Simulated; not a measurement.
# Ba2Hg, r2SCAN: a self-consistent calculation at fixed positions

Program: an electronic-structure code (development build), plane waves with its own PAW datasets. The cell matches entry 1542139 of the Crystallography Open Database, at 0.997 times its volume per atom.

## Input

Lengths are in Å, energies in eV and positions fractional. Keys for the starting density, mixing and convergence are left out.

```yaml
crystal:
  lattice:
    - [0.0, 4.195656, 0.0]
    - [4.195656, 0.0, 0.0]
    - [2.097828, 2.097828, -7.587144]
  atoms:
    - { symbol: Ba, position: [0.37, 0.37, 0.26] }
    - { symbol: Ba, position: [0.63, 0.63, 0.74] }
    - { symbol: Hg, position: [0.0, 0.0, 0.0] }
kpoints:
  mp_grid: { grid: [5, 5, 3], shift: [0.5, 0.5, 0.0] }
magnetization:
  spin_polarized: false
scf:
  occupations: { method: fermi_dirac, width: 0.1126 }
  lower_state_search: "off"
hamiltonian:
  pseudopotentials: { kind: paw }
  xc: r2scan
basis:
  ecutwfc: 500
```

## Result

- Free energy: -25758.0797 eV per cell, -8586.0266 eV per atom (its zero depends on the PAW datasets)
- Energy extrapolated to zero smearing: -25758.0142 eV per cell
- Valence electrons: 40
- k-points at the start of the run: 24
- Spin: not polarised

Electrons near each atom are the smooth valence density's integral over a sphere (radii in Å: Ba 1.40, Hg 1.40). The spheres may overlap, only waves up to 11 Å⁻¹ are summed, and the values aren't ionic charges.

| Atom | Electrons |
|---|---|
| Ba 1 | 7.35 |
| Ba 2 | 7.35 |
| Hg 3 | 18.61 |

Long-wave Fourier components of the smooth valence density, as its integral over the cell times exp(-iG·r), in electrons:

| h k l | d, Å | Re | Im |
|---|---|---|---|
| 0 0 1 | 7.587 | 17.5 | 0.00 |
| 0 1 0 | 4.044 | 8.24 | 0.00 |
| 0 1 1 | 4.044 | 8.24 | 0.00 |
| 1 0 0 | 4.044 | 8.24 | 0.00 |
| 1 0 1 | 4.044 | 8.24 | 0.00 |
| 0 0 2 | 3.794 | 5.24 | 0.00 |
| 0 1 2 | 3.229 | 19.1 | 0.00 |
| 0 1 -1 | 3.229 | 19.1 | 0.00 |
| 1 0 2 | 3.229 | 19.1 | 0.00 |
| 1 0 -1 | 3.229 | 19.1 | 0.00 |
| 1 1 1 | 2.967 | 19.1 | 0.00 |
| 1 -1 0 | 2.967 | 19.1 | 0.00 |
| 1 1 0 | 2.763 | 11.1 | 0.00 |
| 1 1 2 | 2.763 | 11.1 | 0.00 |

This state isn't known to be the ground state.
